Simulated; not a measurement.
# O2S6Na6P2, a composed functional: a self-consistent calculation at fixed positions

Program: an electronic-structure code (development build), plane waves with its own PAW datasets. The cell is strained, with displaced atoms. It was generated, and needn't be a real material.

## Input

Lengths are in Å, energies in eV and positions fractional. Keys for the starting density, mixing and convergence are left out.

```yaml
crystal:
  lattice:
    - [4.791077, 5.684681, 0.013303]
    - [4.720044, -5.626172, -0.027258]
    - [0.008704, -0.020839, -5.889803]
  atoms:
    - { symbol: O, position: [0.796518, 0.204181, 0.39613] }
    - { symbol: O, position: [0.200388, 0.80431, 0.899769] }
    - { symbol: S, position: [0.622049, 0.385204, 0.733772] }
    - { symbol: S, position: [0.379298, 0.616534, 0.220047] }
    - { symbol: Na, position: [0.318319, 0.087046, 0.753093] }
    - { symbol: Na, position: [0.680942, 0.919425, 0.235586] }
    - { symbol: Na, position: [0.921206, 0.691324, 0.752597] }
    - { symbol: Na, position: [0.089448, 0.310786, 0.253486] }
    - { symbol: S, position: [0.688224, 0.960681, 0.780513] }
    - { symbol: S, position: [0.314139, 0.044582, 0.272394] }
    - { symbol: S, position: [0.045076, 0.319258, 0.770964] }
    - { symbol: S, position: [0.961552, 0.689675, 0.28186] }
    - { symbol: P, position: [0.791841, 0.210539, 0.646661] }
    - { symbol: P, position: [0.200088, 0.789525, 0.154653] }
    - { symbol: Na, position: [0.361844, 0.626928, 0.708606] }
    - { symbol: Na, position: [0.63981, 0.371488, 0.201881] }
kpoints:
  mp_grid: { grid: [3, 3, 3], shift: [0.0, 0.5, 0.0] }
magnetization:
  spin_polarized: false
scf:
  occupations: { method: fermi_dirac, width: 0.0286 }
  lower_state_search: "off"
hamiltonian:
  pseudopotentials: { kind: paw }
  xc: { exchange: { rpbe: 0.82, b88: 0.18 }, correlation: lyp }
basis:
  ecutwfc: 420
```

## Result

- Free energy: -17053.6201 eV per cell, -1065.8513 eV per atom (its zero depends on the PAW datasets)
- Energy extrapolated to zero smearing: -17053.6201 eV per cell
- Valence electrons: 112
- k-points at the start of the run: 14
- Spin: not polarised

Electrons near each atom are the smooth valence density's integral over a sphere (radii in Å: O 0.95, S 1.32, Na 1.40, P 1.39). The spheres may overlap, only waves up to 11 Å⁻¹ are summed, and the values aren't ionic charges.

| Atom | Electrons |
|---|---|
| O 1 | 5.98 |
| O 2 | 5.95 |
| S 3 | 5.58 |
| S 4 | 5.57 |
| Na 5 | 8.31 |
| Na 6 | 8.31 |
| Na 7 | 8.32 |
| Na 8 | 8.30 |
| S 9 | 5.55 |
| S 10 | 5.53 |
| S 11 | 5.52 |
| S 12 | 5.62 |
| P 13 | 7.06 |
| P 14 | 7.03 |
| Na 15 | 8.29 |
| Na 16 | 8.34 |

Long-wave Fourier components of the smooth valence density, as the integral over the cell of the density times exp(-iG·r), in electrons:

| h k l | d, Å | Re | Im |
|---|---|---|---|
| 1 0 0 | 7.324 | 1.00 | -0.55 |
| 0 1 0 | 7.235 | 0.49 | -0.43 |
| 0 0 1 | 5.890 | 1.45 | 0.02 |
| 1 -1 0 | 5.655 | -15.0 | -0.52 |
| 1 1 0 | 4.755 | 5.62 | 0.97 |
| 1 0 -1 | 4.595 | -8.23 | -7.77 |
| 1 0 1 | 4.585 | 6.17 | -7.48 |
| 0 1 1 | 4.583 | -6.37 | 8.62 |
| 0 1 -1 | 4.552 | 8.01 | 9.30 |
| 1 -1 -1 | 4.094 | -8.88 | -6.74 |
| 1 -1 1 | 4.065 | 9.35 | -6.37 |
| 1 1 1 | 3.705 | -1.19 | 0.25 |
| 1 1 -1 | 3.694 | 1.18 | 0.24 |
| 2 0 0 | 3.662 | -15.3 | -1.05 |

This state isn't known to be the ground state.
